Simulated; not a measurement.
# BiN2Th2, PBE: a self-consistent calculation at fixed positions

Program: an electronic-structure code (development build), plane waves with its own PAW datasets. The cell is strained, with displaced atoms. It was generated, and needn't be a real material.

## Input

Lengths are in Å, energies in eV and positions fractional. Keys for the starting density, mixing and convergence are left out.

```yaml
crystal:
  lattice:
    - [-0.002525, 4.016669, 0.004327]
    - [4.00861, -0.002525, -0.001675]
    - [2.005842, 1.99984, -6.720714]
  atoms:
    - { symbol: Bi, position: [0.999923, 0.995186, 0.012152] }
    - { symbol: "N", position: [0.263326, 0.761644, 0.511918] }
    - { symbol: "N", position: [0.741827, 0.247685, 0.50425] }
    - { symbol: Th, position: [0.360401, 0.352588, 0.307749] }
    - { symbol: Th, position: [0.648542, 0.634829, 0.686677] }
kpoints:
  mp_grid: { grid: [5, 5, 3], shift: [0.0, 0.0, 0.5] }
magnetization:
  spin_polarized: false
scf:
  occupations: { method: fermi_dirac }
  lower_state_search: "off"
hamiltonian:
  pseudopotentials: { kind: paw }
  xc: pbe
basis:
  ecutwfc: 420
```

## Result

- Free energy: -39638.7331 eV per cell, -7927.7466 eV per atom (its zero depends on the PAW datasets)
- Energy extrapolated to zero smearing: -39638.7011 eV per cell
- Valence electrons: 49
- k-points at the start of the run: 38
- Spin: not polarised

Electrons near each atom are the smooth valence density's integral over a sphere (radii in Å: Bi 1.40, N 1.02, Th 1.40). The spheres may overlap, only waves up to 11 Å⁻¹ are summed, and the values aren't ionic charges.

| Atom | Electrons |
|---|---|
| Bi 1 | 12.97 |
| N 2 | 4.94 |
| N 3 | 4.94 |
| Th 4 | 8.65 |
| Th 5 | 8.75 |

Long-wave Fourier components of the smooth valence density, as the integral over the cell of the density times exp(-iG·r), in electrons:

| h k l | d, Å | Re | Im |
|---|---|---|---|
| 0 0 1 | 6.722 | -3.51 | -0.61 |
| 1 0 0 | 3.851 | 2.27 | 0.23 |
| 1 0 1 | 3.846 | 4.94 | -0.76 |
| 0 1 1 | 3.842 | 3.83 | -0.76 |
| 0 1 0 | 3.841 | 3.02 | 0.01 |
| 0 0 2 | 3.361 | 9.52 | -2.39 |
| 1 0 -1 | 2.994 | 15.6 | 0.29 |
| 0 1 2 | 2.989 | 16.1 | -0.48 |
| 1 0 2 | 2.988 | 14.6 | -1.05 |
| 0 1 -1 | 2.986 | 15.0 | 1.01 |
| 1 -1 0 | 2.839 | 7.56 | -0.78 |
| 1 1 1 | 2.836 | 7.54 | 0.52 |
| 1 -1 -1 | 2.617 | 10.6 | 0.88 |
| 1 1 0 | 2.614 | 11.5 | -0.12 |

This state isn't known to be the ground state.
